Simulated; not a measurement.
# NiSnF6, PBE: a self-consistent calculation at fixed positions

Program: an electronic-structure code (development build), plane waves with its own PAW datasets. The cell is strained, with displaced atoms. It was generated, and needn't be a real material.

## Input

Lengths are in Å, energies in eV and positions fractional. Keys for the starting density, mixing and convergence are left out.

```yaml
crystal:
  lattice:
    - [2.557176, 4.329189, -0.030811]
    - [-2.50568, 4.299457, -0.002903]
    - [-2.547696, 1.405906, 4.395992]
  atoms:
    - { symbol: Ni, position: [0.500537, 0.985039, 0.514068] }
    - { symbol: Sn, position: [0.003793, 0.997974, 0.016973] }
    - { symbol: F, position: [0.43223, 0.531883, 0.258322] }
    - { symbol: F, position: [0.026432, 0.166428, 0.241052] }
    - { symbol: F, position: [0.813259, 0.754679, 0.250427] }
    - { symbol: F, position: [0.582041, 0.444418, 0.754964] }
    - { symbol: F, position: [0.980322, 0.838776, 0.750924] }
    - { symbol: F, position: [0.194735, 0.228107, 0.757852] }
kpoints:
  mp_grid: { grid: [4, 5, 4], shift: [0.5, 0.5, 0.0] }
magnetization:
  spin_polarized: false
scf:
  occupations: { method: fermi_dirac }
  lower_state_search: "off"
hamiltonian:
  pseudopotentials: { kind: paw }
  xc: pbe
basis:
  ecutwfc: 420
```

## Result

- Free energy: -16711.0757 eV per cell, -2088.8845 eV per atom (its zero depends on the PAW datasets)
- Energy extrapolated to zero smearing: -16710.9294 eV per cell
- Valence electrons: 74
- k-points at the start of the run: 40
- Spin: not polarised

Electrons near each atom are the smooth valence density's integral over a sphere (radii in Å: Ni 1.38, Sn 1.40, F 0.96). The spheres may overlap, only waves up to 11 Å⁻¹ are summed, and the values aren't ionic charges.

| Atom | Electrons |
|---|---|
| Ni 1 | 16.73 |
| Sn 2 | 13.66 |
| F 3 | 6.72 |
| F 4 | 6.82 |
| F 5 | 6.73 |
| F 6 | 6.74 |
| F 7 | 6.72 |
| F 8 | 6.73 |

Long-wave Fourier components of the smooth valence density, as the integral over the cell of the density times exp(-iG·r), in electrons:

| h k l | d, Å | Re | Im |
|---|---|---|---|
| 0 0 1 | 4.387 | -4.50 | 0.30 |
| 1 0 0 | 4.147 | 0.62 | -0.06 |
| 0 1 1 | 4.132 | 0.28 | -0.61 |
| 1 1 0 | 4.109 | 0.72 | -1.59 |
| 1 0 -1 | 3.675 | 20.2 | 1.84 |
| 0 1 0 | 3.616 | 19.1 | 0.58 |
| 1 1 1 | 3.595 | 19.8 | -0.91 |
| 0 1 2 | 2.630 | 23.1 | -2.77 |
| 1 1 -1 | 2.626 | 22.2 | 1.94 |
| 1 0 1 | 2.616 | 23.4 | -2.21 |
| 1 -1 -1 | 2.531 | 8.17 | 0.97 |
| 2 1 0 | 2.513 | 6.70 | 0.77 |
| 1 2 1 | 2.488 | 3.37 | 0.27 |
| 1 0 -2 | 2.271 | -9.85 | 0.04 |

This state isn't known to be the ground state. Spin polarisation was switched off, and a magnetic state may lie much lower.
